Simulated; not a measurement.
# P8Ni8Y4, a composed functional +U: a self-consistent calculation at fixed positions

Program: an electronic-structure code (development build), plane waves with its own PAW datasets. The cell is strained, with displaced atoms. It was generated, and needn't be a real material.

## Input

Lengths are in Å, energies in eV and positions fractional. Keys for the starting density, mixing and convergence are left out.

```yaml
crystal:
  lattice:
    - [1.768938, 5.864722, 4.704922]
    - [5.833798, -2.189831, 4.778442]
    - [1.863305, 1.973523, -4.76704]
  atoms:
    - { symbol: P, position: [0.211122, 0.083871, 0.539101] }
    - { symbol: P, position: [0.206708, 0.580146, 0.058857] }
    - { symbol: P, position: [0.680838, 0.356487, 0.317594] }
    - { symbol: P, position: [0.71911, 0.847661, 0.781847] }
    - { symbol: P, position: [0.302675, 0.157987, 0.236846] }
    - { symbol: P, position: [0.30542, 0.678391, 0.705627] }
    - { symbol: P, position: [0.808467, 0.431269, 0.997099] }
    - { symbol: P, position: [0.7988, 0.920212, 0.462022] }
    - { symbol: Ni, position: [0.380103, 0.421201, 0.312318] }
    - { symbol: Ni, position: [0.375072, 0.94528, 0.80562] }
    - { symbol: Ni, position: [0.875032, 0.1763, 0.532232] }
    - { symbol: Ni, position: [0.90927, 0.678149, 0.052609] }
    - { symbol: Ni, position: [0.127511, 0.286759, 0.92363] }
    - { symbol: Ni, position: [0.111238, 0.79971, 0.393063] }
    - { symbol: Ni, position: [0.652098, 0.04085, 0.191813] }
    - { symbol: Ni, position: [0.614591, 0.553365, 0.694172] }
    - { symbol: "Y", position: [0.015722, 0.004581, 0.002703] }
    - { symbol: "Y", position: [0.00129, 0.524193, 0.522994] }
    - { symbol: "Y", position: [0.498876, 0.239201, 0.749941] }
    - { symbol: "Y", position: [0.48027, 0.732119, 0.238128] }
kpoints:
  mp_grid: { grid: [3, 3, 4], shift: [0.0, 0.5, 0.0] }
magnetization:
  spin_polarized: false
scf:
  occupations: { method: methfessel_paxton, width: 0.261 }
  lower_state_search: "off"
hamiltonian:
  pseudopotentials: { kind: paw }
  xc: { exchange: slater, correlation: pbe }
  hubbard:
    projectors: all-electron-ortho-atomic
    sites: [{ species: Ni, l: d, u_eff: 2.1 }]
basis:
  ecutwfc: 420
```

## Result

- Free energy: -66452.0521 eV per cell, -3322.6026 eV per atom (its zero depends on the PAW datasets)
- Energy extrapolated to zero smearing: -66452.0532 eV per cell
- Valence electrons: 228
- k-points at the start of the run: 19
- Spin: not polarised

Electrons near each atom are the smooth valence density's integral over a sphere (radii in Å: P 1.39, Ni 1.38, Y 1.40). The spheres may overlap, only waves up to 11 Å⁻¹ are summed, and the values aren't ionic charges.

| Atom | Electrons |
|---|---|
| P 1 | 5.14 |
| P 2 | 5.26 |
| P 3 | 5.09 |
| P 4 | 4.83 |
| P 5 | 4.93 |
| P 6 | 4.88 |
| P 7 | 4.72 |
| P 8 | 5.26 |
| Ni 9 | 18.30 |
| Ni 10 | 18.19 |
| Ni 11 | 18.10 |
| Ni 12 | 18.25 |
| Ni 13 | 18.11 |
| Ni 14 | 18.36 |
| Ni 15 | 18.23 |
| Ni 16 | 18.16 |
| Y 17 | 8.96 |
| Y 18 | 8.96 |
| Y 19 | 8.95 |
| Y 20 | 8.99 |

Eigenvalues of the Hubbard occupation matrices (for one spin):

- Ni 9 3d: 0.86 0.87 0.89 0.92 0.94
- Ni 10 3d: 0.87 0.88 0.89 0.91 0.94
- Ni 11 3d: 0.86 0.88 0.91 0.91 0.93
- Ni 12 3d: 0.86 0.89 0.89 0.91 0.93
- Ni 13 3d: 0.87 0.88 0.89 0.91 0.93
- Ni 14 3d: 0.86 0.88 0.90 0.92 0.93
- Ni 15 3d: 0.86 0.89 0.89 0.92 0.93
- Ni 16 3d: 0.86 0.87 0.89 0.92 0.94

Long-wave Fourier components of the smooth valence density, as its integral over the cell times exp(-iG·r), in electrons:

| h k l | d, Å | Re | Im |
|---|---|---|---|
| 1 0 0 | 7.280 | 3.77 | -2.95 |
| 0 1 0 | 6.967 | 2.73 | 0.34 |
| 1 1 0 | 5.961 | 3.05 | 6.20 |
| 0 0 1 | 5.071 | 0.00 | -4.27 |
| 0 1 -1 | 4.994 | -3.14 | 4.14 |
| 1 1 -1 | 4.752 | -95.9 | 4.92 |
| 1 -1 0 | 4.437 | 2.96 | -2.89 |
| 1 0 -1 | 4.288 | 2.58 | 1.60 |
| 1 0 1 | 4.045 | 4.68 | -9.90 |
| 2 1 0 | 3.691 | -8.75 | 9.96 |
| 1 -1 1 | 3.684 | 15.1 | -0.52 |
| 1 2 -1 | 3.642 | -6.01 | 5.69 |
| 2 0 0 | 3.640 | 15.7 | 1.08 |
| 1 2 0 | 3.567 | 0.93 | 0.66 |

This state isn't known to be the ground state.
